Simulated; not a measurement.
# Na4I4, r2SCAN: a self-consistent calculation at fixed positions

Program: an electronic-structure code (development build), plane waves with its own PAW datasets. The cell is a crystal's, with a point defect. It was generated, and needn't be a real material.

## Input

Lengths are in Å, energies in eV and positions fractional. Keys for the starting density, mixing and convergence are left out.

```yaml
crystal:
  lattice:
    - [7.296595, 0.002323, 0.052083]
    - [0.002411, 7.19801, -0.027882]
    - [0.052669, -0.030443, 7.453969]
  atoms:
    - { symbol: Na, position: [0.240454, 0.237551, 0.2875] }
    - { symbol: Na, position: [0.736603, 0.753105, 0.272092] }
    - { symbol: I, position: [0.255881, 0.769325, 0.72008] }
    - { symbol: Na, position: [0.760503, 0.25906, 0.765628] }
    - { symbol: Na, position: [0.478565, 0.490007, 0.050323] }
    - { symbol: I, position: [0.532429, 0.987821, 0.50445] }
    - { symbol: I, position: [0.029388, 0.492255, 0.486889] }
    - { symbol: I, position: [0.0023, 0.0048, 0.024271] }
kpoints:
  mp_grid: { grid: [3, 3, 3], shift: [0.0, 0.5, 0.0] }
magnetization:
  spin_polarized: false
scf:
  occupations: { method: gaussian, width: 0.0136 }
  lower_state_search: "off"
hamiltonian:
  pseudopotentials: { kind: paw }
  xc: r2scan
basis:
  ecutwfc: 500
```

## Result

- Free energy: -36070.6454 eV per cell, -4508.8307 eV per atom (its zero depends on the PAW datasets)
- Energy extrapolated to zero smearing: -36070.6446 eV per cell
- Valence electrons: 104
- k-points at the start of the run: 14
- Spin: not polarised

Electrons near each atom are the smooth valence density's integral over a sphere (radii in Å: Na 1.40, I 1.40). The spheres may overlap, only waves up to 11 Å⁻¹ are summed, and the values aren't ionic charges.

| Atom | Electrons |
|---|---|
| Na 1 | 8.23 |
| Na 2 | 8.21 |
| I 3 | 15.11 |
| Na 4 | 8.12 |
| Na 5 | 8.12 |
| I 6 | 15.13 |
| I 7 | 15.14 |
| I 8 | 15.11 |

Long-wave Fourier components of the smooth valence density, as its integral over the cell times exp(-iG·r), in electrons:

| h k l | d, Å | Re | Im |
|---|---|---|---|
| 0 0 1 | 7.453 | -13.1 | 1.44 |
| 1 0 0 | 7.296 | 7.43 | -8.30 |
| 0 1 0 | 7.198 | 9.63 | 6.56 |
| 1 0 1 | 5.251 | 12.7 | 1.33 |
| 0 1 -1 | 5.198 | 12.6 | -6.01 |
| 1 0 -1 | 5.177 | 1.11 | 3.77 |
| 0 1 1 | 5.157 | -0.12 | -1.57 |
| 1 1 0 | 5.126 | -0.07 | -0.14 |
| 1 -1 0 | 5.122 | -11.9 | 7.71 |
| 1 -1 1 | 4.253 | 45.3 | -43.5 |
| 1 1 1 | 4.232 | 48.1 | 28.7 |
| 1 1 -1 | 4.215 | 44.2 | -32.6 |
| 1 -1 -1 | 4.191 | 41.3 | 32.1 |
| 0 0 2 | 3.727 | 9.43 | -4.09 |

This state isn't known to be the ground state.
